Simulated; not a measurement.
# P5Tb5, RPBE: a self-consistent calculation at fixed positions

Program: an electronic-structure code (development build), plane waves with its own PAW datasets. The system is an isolated atom, molecule or cluster in a periodic box.

## Input

Lengths are in Å, energies in eV and positions fractional. Keys for the starting density, mixing and convergence are left out.

```yaml
crystal:
  lattice:
    - [15.786914, 0.0, 0.0]
    - [0.0, 14.088997, 0.0]
    - [0.0, 0.0, 14.229842]
  atoms:
    - { symbol: P, position: [0.50477186, 0.451827274, 0.527767333] }
    - { symbol: Tb, position: [0.495469076, 0.363274464, 0.365306805] }
    - { symbol: Tb, position: [0.514983471, 0.543204962, 0.704324852] }
    - { symbol: Tb, position: [0.592400754, 0.298630969, 0.604353072] }
    - { symbol: Tb, position: [0.355515257, 0.369525334, 0.584571777] }
    - { symbol: Tb, position: [0.413599847, 0.601639101, 0.457254932] }
    - { symbol: P, position: [0.427889869, 0.701369031, 0.621753827] }
    - { symbol: P, position: [0.733487457, 0.38470879, 0.551577551] }
    - { symbol: P, position: [0.406879522, 0.511473353, 0.295675148] }
    - { symbol: P, position: [0.266512543, 0.518313947, 0.511628276] }
kpoints:
  mp_grid: { grid: [1, 1, 1], shift: [0.0, 0.0, 0.0] }
magnetization:
  spin_polarized: false
scf:
  occupations: { method: fermi_dirac }
  lower_state_search: "off"
hamiltonian:
  pseudopotentials: { kind: paw }
  xc: rpbe
basis:
  ecutwfc: 420
```

## Result

- Free energy: -53539.8630 eV per cell, -5353.9863 eV per atom (its zero depends on the PAW datasets)
- Energy extrapolated to zero smearing: -53537.7118 eV per cell
- Valence electrons: 120
- k-points at the start of the run: 1
- Spin: not polarised

Electrons near each atom are the smooth valence density's integral over a sphere (radii in Å: P 1.39, Tb 1.40). The spheres may overlap, only waves up to 11 Å⁻¹ are summed, and the values aren't ionic charges.

| Atom | Electrons |
|---|---|
| P 1 | 4.63 |
| Tb 2 | 16.92 |
| Tb 3 | 16.83 |
| Tb 4 | 16.90 |
| Tb 5 | 16.88 |
| Tb 6 | 16.93 |
| P 7 | 4.15 |
| P 8 | 4.05 |
| P 9 | 4.26 |
| P 10 | 4.18 |

Long-wave Fourier components of the smooth valence density, as its integral over the cell times exp(-iG·r), in electrons:

| h k l | d, Å | Re | Im |
|---|---|---|---|
| 1 0 0 | 15.787 | -93.5 | -17.6 |
| 0 0 1 | 14.230 | -85.0 | 20.8 |
| 0 1 0 | 14.089 | -82.3 | -27.7 |
| 1 0 1 | 10.570 | 57.4 | 0.83 |
| 1 0 -1 | 10.570 | 68.6 | 29.9 |
| 1 1 0 | 10.512 | 73.7 | 36.2 |
| 1 -1 0 | 10.512 | 53.9 | -1.93 |
| 0 1 1 | 10.012 | 59.7 | 10.5 |
| 0 1 -1 | 10.012 | 52.9 | 34.3 |
| 1 1 1 | 8.455 | -44.0 | -20.1 |
| 1 1 -1 | 8.455 | -54.4 | -40.0 |
| 1 -1 1 | 8.455 | -30.4 | 7.87 |
| 1 -1 -1 | 8.455 | -34.5 | -6.89 |
| 2 0 0 | 7.894 | 45.0 | 21.7 |

This state isn't known to be the ground state.
